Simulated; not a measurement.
# O4Ag2Ga2, r2SCAN: a self-consistent calculation at fixed positions

Program: an electronic-structure code (development build), plane waves with its own PAW datasets. The cell is disordered. It was generated, and needn't be a real material.

## Input

Lengths are in Å, energies in eV and positions fractional. Keys for the starting density, mixing and convergence are left out.

```yaml
crystal:
  lattice:
    - [4.816835, -0.401201, -0.419013]
    - [0.200863, 4.961501, -0.361175]
    - [-0.517091, -0.275636, 4.453524]
  atoms:
    - { symbol: O, position: [0.023711, 0.030024, 0.75072] }
    - { symbol: O, position: [0.733755, 0.808064, 0.500511] }
    - { symbol: O, position: [0.899326, 0.605008, 0.097387] }
    - { symbol: O, position: [0.873278, 0.968237, 0.216937] }
    - { symbol: Ag, position: [0.231613, 0.605517, 0.777558] }
    - { symbol: Ag, position: [0.537576, 0.117824, 0.828184] }
    - { symbol: Ga, position: [0.200323, 0.286773, 0.223376] }
    - { symbol: Ga, position: [0.739845, 0.366161, 0.41352] }
kpoints:
  mp_grid: { grid: [4, 4, 4], shift: [0.0, 0.0, 0.5] }
magnetization:
  spin_polarized: false
scf:
  occupations: { method: gaussian, width: 0.0303 }
  lower_state_search: "off"
hamiltonian:
  pseudopotentials: { kind: paw }
  xc: r2scan
basis:
  ecutwfc: 500
```

## Result

- Free energy: -25049.1578 eV per cell, -3131.1447 eV per atom (its zero depends on the PAW datasets)
- Energy extrapolated to zero smearing: -25049.1560 eV per cell
- Valence electrons: 88
- k-points at the start of the run: 32
- Spin: not polarised

Electrons near each atom are the smooth valence density's integral over a sphere (radii in Å: O 0.95, Ag 1.40, Ga 1.40). The spheres may overlap, only waves up to 11 Å⁻¹ are summed, and the values aren't ionic charges.

| Atom | Electrons |
|---|---|
| O 1 | 5.44 |
| O 2 | 5.42 |
| O 3 | 5.47 |
| O 4 | 5.43 |
| Ag 5 | 17.99 |
| Ag 6 | 18.06 |
| Ga 7 | 12.02 |
| Ga 8 | 12.04 |

Long-wave Fourier components of the smooth valence density, as the integral over the cell of the density times exp(-iG·r), in electrons:

| h k l | d, Å | Re | Im |
|---|---|---|---|
| 0 1 0 | 4.921 | -2.56 | -11.6 |
| 1 0 0 | 4.749 | 1.74 | -0.20 |
| 0 0 1 | 4.357 | 2.82 | 10.1 |
| 1 0 -1 | 3.592 | -13.2 | 1.39 |
| 1 -1 0 | 3.533 | -8.83 | 1.58 |
| 0 1 -1 | 3.531 | 14.1 | -6.30 |
| 1 1 0 | 3.312 | -4.77 | 19.7 |
| 0 1 1 | 3.047 | -5.09 | 5.66 |
| 1 1 -1 | 3.007 | 9.66 | 1.45 |
| 1 0 1 | 2.929 | 10.4 | -23.4 |
| 1 -1 -1 | 2.806 | -1.56 | 20.2 |
| 1 -1 1 | 2.687 | -5.83 | -19.4 |
| 0 2 0 | 2.460 | 0.52 | -10.6 |
| 1 1 1 | 2.376 | -22.6 | 17.7 |

This state isn't known to be the ground state.
